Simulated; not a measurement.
# InTlSe2, r2SCAN: a self-consistent calculation at fixed positions

Program: an electronic-structure code (development build), plane waves with its own PAW datasets. The cell is a known structure type with other elements put in, at an estimated volume. It was generated, and needn't be a real material.

## Input

Lengths are in Å, energies in eV and positions fractional. Keys for the starting density, mixing and convergence are left out.

```yaml
crystal:
  lattice:
    - [0.0, -2.056763, 3.414455]
    - [0.984555, -1.805809, -3.414455]
    - [8.069012, 0.0, 0.0]
  atoms:
    - { symbol: In, position: [0.5, 0.0, 0.5] }
    - { symbol: Tl, position: [0.0, 0.0, 0.0] }
    - { symbol: Se, position: [0.77, 0.54, 0.69] }
    - { symbol: Se, position: [0.23, 0.46, 0.31] }
kpoints:
  mp_grid: { grid: [5, 5, 3], shift: [0.0, 0.5, 0.0] }
magnetization:
  spin_polarized: false
scf:
  occupations: { method: cold, width: 0.2546 }
  lower_state_search: "off"
hamiltonian:
  pseudopotentials: { kind: paw }
  xc: r2scan
basis:
  ecutwfc: 500
```

## Result

- Free energy: -28029.2152 eV per cell, -7007.3038 eV per atom (its zero depends on the PAW datasets)
- Energy extrapolated to zero smearing: -28029.2152 eV per cell
- Valence electrons: 58
- k-points at the start of the run: 24
- Spin: not polarised

Electrons near each atom are the smooth valence density's integral over a sphere (radii in Å: In 1.40, Tl 1.40, Se 1.40). The spheres may overlap, only waves up to 11 Å⁻¹ are summed, and the values aren't ionic charges.

| Atom | Electrons |
|---|---|
| In 1 | 11.40 |
| Tl 2 | 11.15 |
| Se 3 | 15.07 |
| Se 4 | 15.07 |

Long-wave Fourier components of the smooth valence density, as the integral over the cell of the density times exp(-iG·r), in electrons:

| h k l | d, Å | Re | Im |
|---|---|---|---|
| 0 0 1 | 7.734 | -11.2 | 0.00 |
| 0 0 2 | 3.867 | -0.72 | 0.00 |
| 0 1 1 | 3.414 | 2.49 | 0.00 |
| 1 0 0 | 3.414 | 2.49 | 0.00 |
| 1 -1 0 | 3.414 | 2.49 | 0.00 |
| 0 1 0 | 3.309 | -6.74 | 0.00 |
| 1 0 1 | 3.309 | -6.74 | 0.00 |
| 1 -1 -1 | 3.309 | -6.74 | 0.00 |
| 0 1 2 | 2.966 | 33.3 | 0.00 |
| 1 0 -1 | 2.966 | 33.3 | 0.00 |
| 1 -1 1 | 2.966 | 33.3 | 0.00 |
| 0 1 -1 | 2.770 | 11.5 | 0.00 |
| 1 0 2 | 2.770 | 11.5 | 0.00 |
| 1 -1 -2 | 2.770 | 11.5 | 0.00 |

This state isn't known to be the ground state.
